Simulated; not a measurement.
# Ca2Al2Te10, a composed functional: a self-consistent calculation at fixed positions

Program: an electronic-structure code (development build), plane waves with its own PAW datasets. The cell is a slab in vacuum. It was generated, and needn't be a real material.

## Input

Lengths are in Å, energies in eV and positions fractional. Keys for the starting density, mixing and convergence are left out.

```yaml
crystal:
  lattice:
    - [9.551489, 0.0, 0.0]
    - [2.522443, 6.517527, 0.0]
    - [0.0, 0.0, 22.4031273]
  atoms:
    - { symbol: Ca, position: [0.809116, 0.608363, 0.44440649] }
    - { symbol: Ca, position: [0.337436, 0.513085, 0.47874708] }
    - { symbol: Al, position: [0.155502, 0.211275, 0.6007119] }
    - { symbol: Al, position: [0.674845, 0.184767, 0.6142475] }
    - { symbol: Te, position: [0.921832, 0.173703, 0.62058869] }
    - { symbol: Te, position: [0.414761, 0.244227, 0.58880304] }
    - { symbol: Te, position: [0.06232, 0.77529, 0.40731995] }
    - { symbol: Te, position: [0.49437, 0.737187, 0.39591545] }
    - { symbol: Te, position: [0.079531, 0.420865, 0.52771092] }
    - { symbol: Te, position: [0.66343, 0.409478, 0.52667458] }
    - { symbol: Te, position: [0.248548, 0.915861, 0.54477861] }
    - { symbol: Te, position: [0.406604, 0.218627, 0.38751736] }
    - { symbol: Te, position: [0.906021, 0.255558, 0.37941132] }
    - { symbol: Te, position: [0.757324, 0.912522, 0.54187637] }
kpoints:
  mp_grid: { grid: [2, 3, 1], shift: [0.5, 0.5, 0.0] }
magnetization:
  spin_polarized: false
scf:
  occupations: { method: fermi_dirac, width: 0.0727 }
  lower_state_search: "off"
hamiltonian:
  pseudopotentials: { kind: paw }
  xc: { exchange: r2scan, correlation: pbe }
efield:
  axis: 3
  dipole_correction: true
  amplitude: -0.101
basis:
  ecutwfc: 500
```

## Result

- Free energy: -74663.8341 eV per cell, -5333.1310 eV per atom (its zero depends on the PAW datasets)
- Energy extrapolated to zero smearing: -74663.7402 eV per cell
- Valence electrons: 186
- k-points at the start of the run: 3
- Spin: not polarised

Electrons near each atom are the smooth valence density's integral over a sphere (radii in Å: Ca 1.40, Al 1.40, Te 1.40). The spheres may overlap, only waves up to 11 Å⁻¹ are summed, and the values aren't ionic charges.

| Atom | Electrons |
|---|---|
| Ca 1 | 8.58 |
| Ca 2 | 8.58 |
| Al 3 | 3.00 |
| Al 4 | 2.63 |
| Te 5 | 14.35 |
| Te 6 | 14.26 |
| Te 7 | 13.94 |
| Te 8 | 13.96 |
| Te 9 | 14.40 |
| Te 10 | 14.16 |
| Te 11 | 14.20 |
| Te 12 | 13.96 |
| Te 13 | 13.97 |
| Te 14 | 14.14 |

Long-wave Fourier components of the smooth valence density, as its integral over the cell times exp(-iG·r), in electrons:

| h k l | d, Å | Re | Im |
|---|---|---|---|
| 0 0 1 | 22.403 | -159 | -7.44 |
| 0 0 2 | 11.202 | 93.2 | 7.47 |
| 1 0 0 | 8.908 | 4.23 | -0.38 |
| 1 0 1 | 8.277 | -5.50 | 5.02 |
| 1 0 -1 | 8.277 | 0.22 | -3.13 |
| 0 0 3 | 7.468 | -19.9 | 2.85 |
| 1 0 2 | 6.972 | 3.07 | -6.51 |
| 1 0 -2 | 6.972 | -4.37 | 2.97 |
| 0 1 0 | 6.518 | -3.39 | -24.2 |
| 1 1 0 | 6.494 | 7.02 | -3.38 |
| 0 1 1 | 6.258 | 22.2 | 25.4 |
| 0 1 -1 | 6.258 | -9.77 | 7.16 |
| 1 1 1 | 6.237 | -7.89 | 3.02 |
| 1 1 -1 | 6.237 | -0.25 | -1.08 |

This state isn't known to be the ground state.
